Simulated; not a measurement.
# Tl2, a composed functional: a self-consistent calculation at fixed positions

Program: an electronic-structure code (development build), plane waves with its own PAW datasets. The cell is a known structure type with other elements put in, then strained and with its atoms displaced. It was generated, and needn't be a real material.

## Input

Lengths are in Å, energies in eV and positions fractional. Keys for the starting density, mixing and convergence are left out.

```yaml
crystal:
  lattice:
    - [3.261688, 0.017192, -0.001239]
    - [-1.615955, 2.829905, 0.01402]
    - [-0.001983, 0.024751, 5.223499]
  atoms:
    - { symbol: Tl, position: [0.335997, 0.67101, 0.252813] }
    - { symbol: Tl, position: [0.655042, 0.321627, 0.746612] }
kpoints:
  mp_grid: { grid: [4, 4, 2], shift: [0, 0, 0] }
magnetization:
  spin_polarized: false
scf:
  occupations: { method: fermi_dirac }
hamiltonian:
  pseudopotentials: { kind: paw }
  xc: { preset: r2scan0, exx: 0.202 }
basis:
  ecutwfc: 500
```

## Result

The hybrid ran on the mesh above. Its free energy and density were then corrected to a 6×6×4 mesh, by adding the change that an r2SCAN run showed between the two meshes.

- Free energy: -22912.5184 eV per cell, -11456.2592 eV per atom (its zero depends on the PAW datasets)
- Valence electrons: 26
- k-points at the start of the run: 20
- Spin: not polarised

Electrons near each atom are the smooth valence density's integral over a sphere (radii in Å: Tl 1.40). The spheres may overlap, only waves up to 11 Å⁻¹ are summed, and the values aren't ionic charges.

| Atom | Electrons |
|---|---|
| Tl 1 | 11.37 |
| Tl 2 | 11.37 |

Long-wave Fourier components of the smooth valence density, as its integral over the cell times exp(-iG·r), in electrons:

| h k l | d, Å | Re | Im |
|---|---|---|---|
| 0 0 1 | 5.223 | -0.40 | 0.00 |
| 1 0 0 | 2.841 | -7.02 | -0.20 |
| 0 1 0 | 2.838 | -5.94 | -0.14 |
| 1 -1 0 | 2.815 | -6.51 | -0.03 |
| 0 0 2 | 2.612 | -11.7 | -0.04 |
| 0 1 1 | 2.504 | 9.95 | 0.25 |
| 1 0 1 | 2.500 | -9.17 | -0.28 |
| 1 0 -1 | 2.491 | 9.37 | 0.25 |
| 0 1 -1 | 2.484 | -9.65 | -0.21 |
| 1 -1 -1 | 2.484 | -9.35 | -0.03 |
| 1 -1 1 | 2.473 | 9.49 | 0.06 |
| 0 1 2 | 1.931 | 3.00 | 0.08 |
| 1 0 2 | 1.927 | 4.04 | 0.13 |
| 1 -1 -2 | 1.920 | 3.79 | 0.01 |

This state isn't known to be the ground state.
